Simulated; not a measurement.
# Ag2Gd2, r2SCAN: a self-consistent calculation at fixed positions

Program: an electronic-structure code (development build), plane waves with its own PAW datasets. The cell matches entry 1509357 of the Crystallography Open Database, at 0.977 times its volume per atom.

## Input

Lengths are in Å, energies in eV and positions fractional. Keys for the starting density, mixing and convergence are left out.

```yaml
crystal:
  lattice:
    - [3.64387063, 0.0, 3.64387063]
    - [0.0, 3.64387063, 0.0]
    - [3.64387063, 0.0, -3.64387063]
  atoms:
    - { symbol: Ag, position: [0.0, 0.0, 0.0] }
    - { symbol: Ag, position: [0.5, 0.0, 0.5] }
    - { symbol: Gd, position: [0.0, 0.5, 0.5], spin: 7.0 }
    - { symbol: Gd, position: [0.5, 0.5, 0.0], spin: -7.0 }
kpoints:
  mp_grid: { grid: [4, 5, 4], shift: [0.0, 0.5, 0.0] }
magnetization:
  spin_polarized: true
scf:
  occupations: { method: fermi_dirac }
hamiltonian:
  pseudopotentials: { kind: paw }
  xc: r2scan
basis:
  ecutwfc: 500
```

## Result

- Free energy: -33901.4544 eV per cell, -8475.3636 eV per atom (its zero depends on the PAW datasets)
- Energy extrapolated to zero smearing: -33901.4137 eV per cell
- Valence electrons: 74
- k-points at the start of the run: 18
- Spin: collinear
- Total spin moment of the cell: about 0.0 μB

Electrons near each atom are the smooth valence density's integral over a sphere (radii in Å: Ag 1.40, Gd 1.40). The spheres may overlap, only waves up to 11 Å⁻¹ are summed, and the values aren't ionic charges. The spin moments are the program's own, from other spheres that don't overlap.

| Atom | Electrons | Spin moment, μB |
|---|---|---|
| Ag 1 | 18.16 | 0.00 |
| Ag 2 | 18.16 | 0.00 |
| Gd 3 | 15.66 | 7.25 |
| Gd 4 | 15.66 | -7.25 |

Long-wave Fourier components of the smooth valence density, as its integral over the cell times exp(-iG·r), in electrons:

| h k l | d, Å | Re | Im |
|---|---|---|---|
| 0 1 0 | 3.644 | 4.68 | 0.00 |
| 1 0 1 | 3.644 | 4.66 | 0.00 |
| 1 0 -1 | 3.644 | 4.66 | 0.00 |
| 1 1 1 | 2.577 | 40.1 | 0.00 |
| 1 1 -1 | 2.577 | 40.1 | 0.00 |
| 1 -1 1 | 2.577 | 40.1 | 0.00 |
| 1 -1 -1 | 2.577 | 40.1 | 0.00 |
| 2 0 0 | 2.577 | 40.2 | 0.00 |
| 0 0 2 | 2.577 | 40.2 | 0.00 |
| 2 1 0 | 2.104 | 3.47 | 0.00 |
| 2 -1 0 | 2.104 | 3.47 | 0.00 |
| 0 1 2 | 2.104 | 3.47 | 0.00 |
| 0 1 -2 | 2.104 | 3.47 | 0.00 |
| 0 2 0 | 1.822 | 25.5 | 0.00 |

This state isn't known to be the ground state.
